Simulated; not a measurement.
# Ni2F4, a composed functional: a self-consistent calculation at fixed positions

Program: an electronic-structure code (development build), plane waves with its own PAW datasets. The cell is a known structure type with other elements put in, then strained and with its atoms displaced. It was generated, and needn't be a real material.

## Input

Lengths are in Å, energies in eV and positions fractional. Keys for the starting density, mixing and convergence are left out.

```yaml
crystal:
  lattice:
    - [4.456011, -0.045076, -0.118451]
    - [-0.045076, 4.773409, -0.014684]
    - [-0.081658, -0.010123, 3.153227]
  atoms:
    - { symbol: Ni, position: [0.988451, 0.039331, 0.987713], spin: 2.0 }
    - { symbol: Ni, position: [0.49757, 0.516322, 0.489537], spin: -2.0 }
    - { symbol: F, position: [0.311198, 0.317159, 0.025719] }
    - { symbol: F, position: [0.207653, 0.778239, 0.462304] }
    - { symbol: F, position: [0.68313, 0.666612, 0.977447] }
    - { symbol: F, position: [0.810386, 0.177059, 0.521852] }
kpoints:
  mp_grid: { grid: [4, 4, 6], shift: [0, 0, 0] }
magnetization:
  spin_polarized: true
scf:
  occupations: { method: fermi_dirac }
hamiltonian:
  pseudopotentials: { kind: paw }
  xc:
    exchange: pbe
    correlation: pbe
    exx: { coeff: 0.229, omega: 0.177 }
basis:
  ecutwfc: 420
```

## Result

- Free energy: -14910.2054 eV per cell, -2485.0342 eV per atom (its zero depends on the PAW datasets)
- Energy extrapolated to zero smearing: -14910.2054 eV per cell
- Valence electrons: 64
- k-points at the start of the run: 52
- Spin: collinear
- Total spin moment of the cell: about 0.0 μB

Electrons near each atom are the smooth valence density's integral over a sphere (radii in Å: Ni 1.38, F 0.96). The spheres may overlap, only waves up to 11 Å⁻¹ are summed, and the values aren't ionic charges. The spin moments are the program's own, from other spheres that don't overlap.

| Atom | Electrons | Spin moment, μB |
|---|---|---|
| Ni 1 | 17.67 | 1.67 |
| Ni 2 | 18.13 | -1.68 |
| F 3 | 6.81 | -0.02 |
| F 4 | 6.79 | -0.01 |
| F 5 | 6.81 | -0.05 |
| F 6 | 6.83 | 0.05 |

Long-wave Fourier components of the smooth valence density, as its integral over the cell times exp(-iG·r), in electrons:

| h k l | d, Å | Re | Im |
|---|---|---|---|
| 0 1 0 | 4.773 | -2.31 | -1.89 |
| 1 0 0 | 4.451 | -1.02 | 0.52 |
| 1 -1 0 | 3.288 | 29.4 | 7.43 |
| 1 1 0 | 3.223 | 31.4 | -3.16 |
| 0 0 1 | 3.150 | 0.05 | -0.52 |
| 0 1 -1 | 2.638 | 16.2 | -6.79 |
| 1 0 -1 | 2.637 | 21.3 | -0.62 |
| 0 1 1 | 2.620 | 17.7 | -3.10 |
| 1 0 1 | 2.510 | 14.3 | 2.82 |
| 0 2 0 | 2.386 | 9.28 | -10.8 |
| 1 -1 -1 | 2.314 | 16.7 | -0.04 |
| 1 1 -1 | 2.303 | -16.2 | -2.00 |
| 1 -1 1 | 2.237 | 14.2 | 1.03 |
| 2 0 0 | 2.225 | 9.43 | 2.60 |

This state isn't known to be the ground state.
